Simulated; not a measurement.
# CuO4Pr2, PBE: a self-consistent calculation at fixed positions

Program: an electronic-structure code (development build), plane waves with its own PAW datasets. The cell is strained, with displaced atoms. It was generated, and needn't be a real material.

## Input

Lengths are in Å, energies in eV and positions fractional. Keys for the starting density, mixing and convergence are left out.

```yaml
crystal:
  lattice:
    - [0.008267, 3.941147, 0.001092]
    - [3.991581, 0.008267, -0.009643]
    - [2.01479, 1.973023, -6.052348]
  atoms:
    - { symbol: Cu, position: [0.000558, 0.026103, 0.969449] }
    - { symbol: O, position: [0.536078, 0.941623, 0.99219] }
    - { symbol: O, position: [0.037884, 0.435414, 0.981897] }
    - { symbol: O, position: [0.686524, 0.238785, 0.527409] }
    - { symbol: O, position: [0.224836, 0.814932, 0.530596] }
    - { symbol: Pr, position: [0.380548, 0.333451, 0.299546] }
    - { symbol: Pr, position: [0.689361, 0.595681, 0.688997] }
kpoints:
  mp_grid: { grid: [5, 5, 3], shift: [0.0, 0.5, 0.5] }
magnetization:
  spin_polarized: false
scf:
  occupations: { method: fermi_dirac }
  lower_state_search: "off"
hamiltonian:
  pseudopotentials: { kind: paw }
  xc: pbe
basis:
  ecutwfc: 420
```

## Result

- Free energy: -22769.2862 eV per cell, -3252.7552 eV per atom (its zero depends on the PAW datasets)
- Energy extrapolated to zero smearing: -22768.9053 eV per cell
- Valence electrons: 69
- k-points at the start of the run: 38
- Spin: not polarised

Electrons near each atom are the smooth valence density's integral over a sphere (radii in Å: Cu 1.40, O 0.95, Pr 1.40). The spheres may overlap, only waves up to 11 Å⁻¹ are summed, and the values aren't ionic charges.

| Atom | Electrons |
|---|---|
| Cu 1 | 19.67 |
| O 2 | 5.64 |
| O 3 | 5.72 |
| O 4 | 5.78 |
| O 5 | 5.75 |
| Pr 6 | 10.54 |
| Pr 7 | 10.73 |

Long-wave Fourier components of the smooth valence density, as its integral over the cell times exp(-iG·r), in electrons:

| h k l | d, Å | Re | Im |
|---|---|---|---|
| 0 0 1 | 6.048 | 10.5 | 6.12 |
| 0 1 1 | 3.796 | 7.13 | -0.91 |
| 0 1 0 | 3.785 | 8.24 | -5.37 |
| 1 0 0 | 3.748 | 6.49 | 1.35 |
| 1 0 1 | 3.747 | 8.42 | 4.91 |
| 0 0 2 | 3.024 | 22.2 | 3.01 |
| 0 1 2 | 2.844 | 26.0 | 4.33 |
| 0 1 -1 | 2.830 | 20.5 | -3.06 |
| 1 0 -1 | 2.819 | 24.2 | -5.15 |
| 1 0 2 | 2.818 | 21.7 | 4.39 |
| 1 1 1 | 2.810 | 7.71 | -0.70 |
| 1 -1 0 | 2.799 | 8.18 | -0.79 |
| 1 1 2 | 2.552 | 8.83 | -1.81 |
| 1 1 0 | 2.546 | 10.9 | -2.63 |

This state isn't known to be the ground state.
